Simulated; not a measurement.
# NiSbMn, LDA: a self-consistent calculation at fixed positions

Program: an electronic-structure code (development build), plane waves with its own PAW datasets. The cell is a known structure type with other elements put in, at an estimated volume, with no exact symmetry. It was generated, and needn't be a real material.

## Input

Lengths are in Å, energies in eV and positions fractional. Keys for the starting density, mixing and convergence are left out.

```yaml
crystal:
  lattice:
    - [0.000794, 2.962451, 2.972435]
    - [2.97043, 0.0007, 2.972529]
    - [2.970978, 2.963093, 0.000152]
  atoms:
    - { symbol: Ni, position: [0.275758, 0.303663, 0.165518], spin: 1.92, spin_axis: [0.0, 0.0, 1.0] }
    - { symbol: Sb, position: [0.480438, 0.449998, 0.515167] }
    - { symbol: Mn, position: [0.933656, 0.042995, 0.988972], spin: 4.33, spin_axis: [0.86603, 0.0, -0.5] }
kpoints:
  mp_grid: { grid: [5, 5, 5], shift: [0.5, 0.0, 0.5] }
magnetization:
  noncollinear: true
  spin_orbit: false
scf:
  occupations: { method: fermi_dirac, width: 0.0737 }
hamiltonian:
  pseudopotentials: { kind: paw }
  xc: lda
basis:
  ecutwfc: 420
```

## Result

The moments were held by a constraint that the input above leaves out: spin_locking {"lock_directions": true}.

- Free energy: -15949.6461 eV per cell, -5316.5487 eV per atom (its zero depends on the PAW datasets)
- Energy extrapolated to zero smearing: -15949.6334 eV per cell
- Valence electrons: 48
- k-points at the start of the run: 63
- Spin: spinor wavefunctions
- Total spin moment of the cell: about (3.4, 0.0, -1.9) μB

Electrons near each atom are the smooth valence density's integral over a sphere (radii in Å: Ni 1.38, Sb 1.40, Mn 1.40). The spheres may overlap, only waves up to 11 Å⁻¹ are summed, and the values aren't ionic charges. The spin moments are the program's own, under a smooth weight round each atom that overlaps its neighbours', so an atom can show some of a neighbour's spin and they needn't add up to the total.

| Atom | Electrons | Spin moment (x, y, z), μB |
|---|---|---|
| Ni 1 | 18.21 | 0.06, 0.00, -0.03 |
| Sb 2 | 13.38 | 0.00, 0.00, 0.00 |
| Mn 3 | 14.34 | 2.98, 0.00, -1.72 |

Long-wave Fourier components of the smooth valence density, as its integral over the cell times exp(-iG·r), in electrons:

| h k l | d, Å | Re | Im |
|---|---|---|---|
| 1 1 1 | 3.428 | 1.19 | 13.6 |
| 0 0 1 | 3.428 | 8.73 | -10.8 |
| 0 1 0 | 3.427 | -3.40 | -19.7 |
| 1 0 0 | 3.427 | -1.94 | -10.9 |
| 1 1 0 | 2.972 | 6.25 | 11.8 |
| 0 1 1 | 2.970 | 5.33 | -2.80 |
| 1 0 1 | 2.962 | 5.19 | 0.16 |
| 1 2 1 | 2.101 | 23.2 | 0.08 |
| 1 0 -1 | 2.101 | 21.8 | -2.94 |
| 2 1 1 | 2.098 | 22.6 | 6.00 |
| 0 1 -1 | 2.098 | 20.1 | -8.47 |
| 1 1 2 | 2.098 | 22.7 | 9.52 |
| 1 -1 0 | 2.097 | 22.8 | 5.69 |
| 2 2 1 | 1.792 | -1.70 | -9.60 |
